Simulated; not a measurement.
# BaTaO3Hg2La2, r2SCAN: a self-consistent calculation at fixed positions

Program: an electronic-structure code (development build), plane waves with its own PAW datasets. The cell is a stack of two films. It was generated, and needn't be a real material.

## Input

Lengths are in Å, energies in eV and positions fractional. Keys for the starting density, mixing and convergence are left out.

```yaml
crystal:
  lattice:
    - [3.999573, 0.001124, 0.000663]
    - [0.001124, 3.996424, -0.001489]
    - [0.002148, -0.004821, 12.944075]
  atoms:
    - { symbol: Ba, position: [0.873516, 0.793235, 0.230044] }
    - { symbol: Ta, position: [0.374336, 0.344651, 0.083969] }
    - { symbol: O, position: [0.280575, 0.861655, 0.089976] }
    - { symbol: O, position: [0.377275, 0.339986, 0.243524] }
    - { symbol: O, position: [0.84211, 0.347522, 0.085028] }
    - { symbol: Hg, position: [0.903167, 0.579614, 0.448013] }
    - { symbol: Hg, position: [0.918409, 0.589226, 0.740035] }
    - { symbol: La, position: [0.391114, 0.025899, 0.583438] }
    - { symbol: La, position: [0.443846, 0.084782, 0.86662] }
kpoints:
  mp_grid: { grid: [5, 5, 2], shift: [0.0, 0.5, 0.5] }
magnetization:
  spin_polarized: false
scf:
  occupations: { method: fermi_dirac }
  lower_state_search: "off"
hamiltonian:
  pseudopotentials: { kind: paw }
  xc: r2scan
basis:
  ecutwfc: 500
```

## Result

- Free energy: -57805.6040 eV per cell, -6422.8449 eV per atom (its zero depends on the PAW datasets)
- Energy extrapolated to zero smearing: -57805.5038 eV per cell
- Valence electrons: 103
- k-points at the start of the run: 25
- Spin: not polarised

Electrons near each atom are the smooth valence density's integral over a sphere (radii in Å: Ba 1.40, Ta 1.40, O 0.95, Hg 1.40, La 1.40). The spheres may overlap, only waves up to 11 Å⁻¹ are summed, and the values aren't ionic charges.

| Atom | Electrons |
|---|---|
| Ba 1 | 7.49 |
| Ta 2 | 11.75 |
| O 3 | 5.79 |
| O 4 | 5.64 |
| O 5 | 5.83 |
| Hg 6 | 18.65 |
| Hg 7 | 18.69 |
| La 8 | 8.16 |
| La 9 | 8.26 |

Long-wave Fourier components of the smooth valence density, as its integral over the cell times exp(-iG·r), in electrons:

| h k l | d, Å | Re | Im |
|---|---|---|---|
| 0 0 1 | 12.944 | 0.55 | -1.62 |
| 0 0 2 | 6.472 | -2.92 | -12.1 |
| 0 0 3 | 4.315 | -14.6 | -27.3 |
| 1 0 0 | 4.000 | 11.4 | 3.68 |
| 0 1 0 | 3.996 | -21.1 | 4.80 |
| 1 0 1 | 3.822 | -20.1 | -6.85 |
| 1 0 -1 | 3.821 | -10.4 | -17.2 |
| 0 1 -1 | 3.819 | 13.9 | -15.5 |
| 0 1 1 | 3.818 | 1.74 | -12.7 |
| 1 0 2 | 3.403 | -15.0 | 2.60 |
| 1 0 -2 | 3.402 | 4.25 | -10.6 |
| 0 1 -2 | 3.401 | 9.36 | -2.55 |
| 0 1 2 | 3.399 | -2.77 | -8.16 |
| 0 0 4 | 3.236 | 8.83 | 0.48 |

This state isn't known to be the ground state.
